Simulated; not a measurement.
# Ca2Cl4BaMg2Li2Ge2, PBE: a self-consistent calculation at fixed positions

Program: an electronic-structure code (development build), plane waves with its own PAW datasets. The cell is a stack of two films. It was generated, and needn't be a real material.

## Input

Lengths are in Å, energies in eV and positions fractional. Keys for the starting density, mixing and convergence are left out.

```yaml
crystal:
  lattice:
    - [4.67188, 0.079449, -0.141349]
    - [-2.404744, -3.990448, 0.100351]
    - [-0.504461, -0.122297, 16.512437]
  atoms:
    - { symbol: Ca, position: [0.316965, 0.187414, 0.036619] }
    - { symbol: Ca, position: [0.661336, 0.850484, 0.269849] }
    - { symbol: Cl, position: [0.547308, 0.78999, 0.086726] }
    - { symbol: Cl, position: [0.960469, 0.468777, 0.33368] }
    - { symbol: Cl, position: [0.319975, 0.201483, 0.204517] }
    - { symbol: Cl, position: [0.628544, 0.810857, 0.464394] }
    - { symbol: Ba, position: [0.136831, 0.909437, 0.556392] }
    - { symbol: Mg, position: [0.411114, 0.525576, 0.838543] }
    - { symbol: Mg, position: [0.108374, 0.914338, 0.750282] }
    - { symbol: Li, position: [0.771021, 0.249141, 0.696423] }
    - { symbol: Li, position: [0.78445, 0.231494, 0.907605] }
    - { symbol: Ge, position: [0.491433, 0.60009, 0.695256] }
    - { symbol: Ge, position: [0.147363, 0.96343, 0.910977] }
kpoints:
  mp_grid: { grid: [5, 5, 2], shift: [0.5, 0.0, 0.5] }
magnetization:
  spin_polarized: false
scf:
  occupations: { method: fermi_dirac }
  lower_state_search: "off"
hamiltonian:
  pseudopotentials: { kind: paw }
  xc: pbe
basis:
  ecutwfc: 420
```

## Result

- Free energy: -26761.4394 eV per cell, -2058.5723 eV per atom (its zero depends on the PAW datasets)
- Energy extrapolated to zero smearing: -26761.4344 eV per cell
- Valence electrons: 112
- k-points at the start of the run: 25
- Spin: not polarised

Electrons near each atom are the smooth valence density's integral over a sphere (radii in Å: Ca 1.40, Cl 1.28, Ba 1.40, Mg 1.40, Li 1.40, Ge 1.40). The spheres may overlap, only waves up to 11 Å⁻¹ are summed, and the values aren't ionic charges.

| Atom | Electrons |
|---|---|
| Ca 1 | 8.75 |
| Ca 2 | 8.33 |
| Cl 3 | 6.29 |
| Cl 4 | 6.25 |
| Cl 5 | 6.28 |
| Cl 6 | 6.30 |
| Ba 7 | 7.44 |
| Mg 8 | 9.14 |
| Mg 9 | 9.11 |
| Li 10 | 2.83 |
| Li 11 | 2.80 |
| Ge 12 | 13.11 |
| Ge 13 | 13.28 |

Long-wave Fourier components of the smooth valence density, as its integral over the cell times exp(-iG·r), in electrons:

| h k l | d, Å | Re | Im |
|---|---|---|---|
| 0 0 1 | 16.488 | 10.7 | 16.8 |
| 0 0 2 | 8.244 | -13.1 | 4.78 |
| 0 0 3 | 5.496 | 4.64 | 2.07 |
| 0 0 4 | 4.122 | 8.15 | 3.52 |
| 1 -1 0 | 4.076 | 27.2 | -2.67 |
| 1 -1 -1 | 4.013 | 0.19 | -22.2 |
| 1 0 0 | 3.958 | -12.6 | -17.4 |
| 0 1 0 | 3.949 | 11.8 | 15.8 |
| 1 -1 1 | 3.903 | 16.3 | 2.47 |
| 1 0 -1 | 3.888 | -17.3 | -16.0 |
| 0 1 1 | 3.852 | 0.20 | -14.6 |
| 0 1 -1 | 3.829 | 16.7 | -7.13 |
| 1 0 1 | 3.810 | 11.9 | -15.3 |
| 1 -1 -2 | 3.744 | -8.07 | -6.03 |

This state isn't known to be the ground state.
